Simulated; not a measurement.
# La4Fe2O8, r2SCAN +U: a self-consistent calculation at fixed positions

Program: an electronic-structure code (development build), plane waves with its own PAW datasets. The cell is a known structure type with other elements put in, at an estimated volume. It was generated, and needn't be a real material.

## Input

Lengths are in Å, energies in eV and positions fractional. Keys for the starting density, mixing and convergence are left out.

```yaml
crystal:
  lattice:
    - [-5.43540177, 0.0, 0.0]
    - [0.0, -5.53075406, 0.0]
    - [2.71770089, 0.0, 6.24745025]
  atoms:
    - { symbol: La, position: [0.3637, 0.01, 0.7274] }
    - { symbol: La, position: [0.8637, 0.49, 0.7274] }
    - { symbol: La, position: [0.6363, 0.99, 0.2726] }
    - { symbol: La, position: [0.1363, 0.51, 0.2726] }
    - { symbol: Fe, position: [0.0, 0.0, 0.0] }
    - { symbol: Fe, position: [0.5, 0.5, 0.0] }
    - { symbol: O, position: [0.741, 0.75, 0.982] }
    - { symbol: O, position: [0.759, 0.25, 0.018] }
    - { symbol: O, position: [0.259, 0.25, 0.018] }
    - { symbol: O, position: [0.241, 0.75, 0.982] }
    - { symbol: O, position: [0.1783, 0.956, 0.3566] }
    - { symbol: O, position: [0.6783, 0.544, 0.3566] }
    - { symbol: O, position: [0.8217, 0.044, 0.6434] }
    - { symbol: O, position: [0.3217, 0.456, 0.6434] }
kpoints:
  mp_grid: { grid: [4, 3, 3], shift: [0.5, 0.0, 0.5] }
magnetization:
  spin_polarized: false
scf:
  occupations: { method: methfessel_paxton, width: 0.0112 }
  lower_state_search: "off"
hamiltonian:
  pseudopotentials: { kind: paw }
  xc: r2scan
  hubbard:
    projectors: all-electron-ortho-atomic
    sites: [{ species: Fe, l: d, u_eff: 1.62 }]
basis:
  ecutwfc: 500
```

## Result

- Free energy: -38596.9214 eV per cell, -2756.9230 eV per atom (its zero depends on the PAW datasets)
- Energy extrapolated to zero smearing: -38596.9214 eV per cell
- Valence electrons: 124
- k-points at the start of the run: 12
- Spin: not polarised

Electrons near each atom are the smooth valence density's integral over a sphere (radii in Å: La 1.40, Fe 1.40, O 0.95). The spheres may overlap, only waves up to 11 Å⁻¹ are summed, and the values aren't ionic charges.

| Atom | Electrons |
|---|---|
| La 1 | 8.22 |
| La 2 | 8.22 |
| La 3 | 8.22 |
| La 4 | 8.22 |
| Fe 5 | 16.39 |
| Fe 6 | 16.39 |
| O 7 | 5.80 |
| O 8 | 5.80 |
| O 9 | 5.80 |
| O 10 | 5.80 |
| O 11 | 5.67 |
| O 12 | 5.67 |
| O 13 | 5.67 |
| O 14 | 5.67 |

Eigenvalues of the Hubbard occupation matrices (for one spin):

- Fe 5 3d: 0.16 0.20 0.97 0.97 0.98
- Fe 6 3d: 0.16 0.20 0.97 0.97 0.98

Long-wave Fourier components of the smooth valence density, as its integral over the cell times exp(-iG·r), in electrons:

| h k l | d, Å | Re | Im |
|---|---|---|---|
| 0 0 1 | 6.247 | 33.0 | 0.00 |
| 0 1 1 | 4.141 | 3.71 | 0.00 |
| 0 1 -1 | 4.141 | -3.71 | 0.00 |
| 1 1 0 | 3.703 | 19.5 | 0.00 |
| 1 1 -1 | 3.703 | 19.5 | 0.00 |
| 1 -1 0 | 3.703 | 19.5 | 0.00 |
| 1 -1 -1 | 3.703 | 19.5 | 0.00 |
| 0 0 2 | 3.124 | 20.8 | 0.00 |
| 1 1 1 | 2.838 | 17.8 | 0.00 |
| 1 1 -2 | 2.838 | 17.8 | 0.00 |
| 1 -1 1 | 2.838 | 17.8 | 0.00 |
| 1 -1 -2 | 2.838 | 17.8 | 0.00 |
| 0 2 0 | 2.765 | 33.1 | 0.00 |
| 0 1 2 | 2.720 | -8.72 | 0.00 |

This state isn't known to be the ground state.
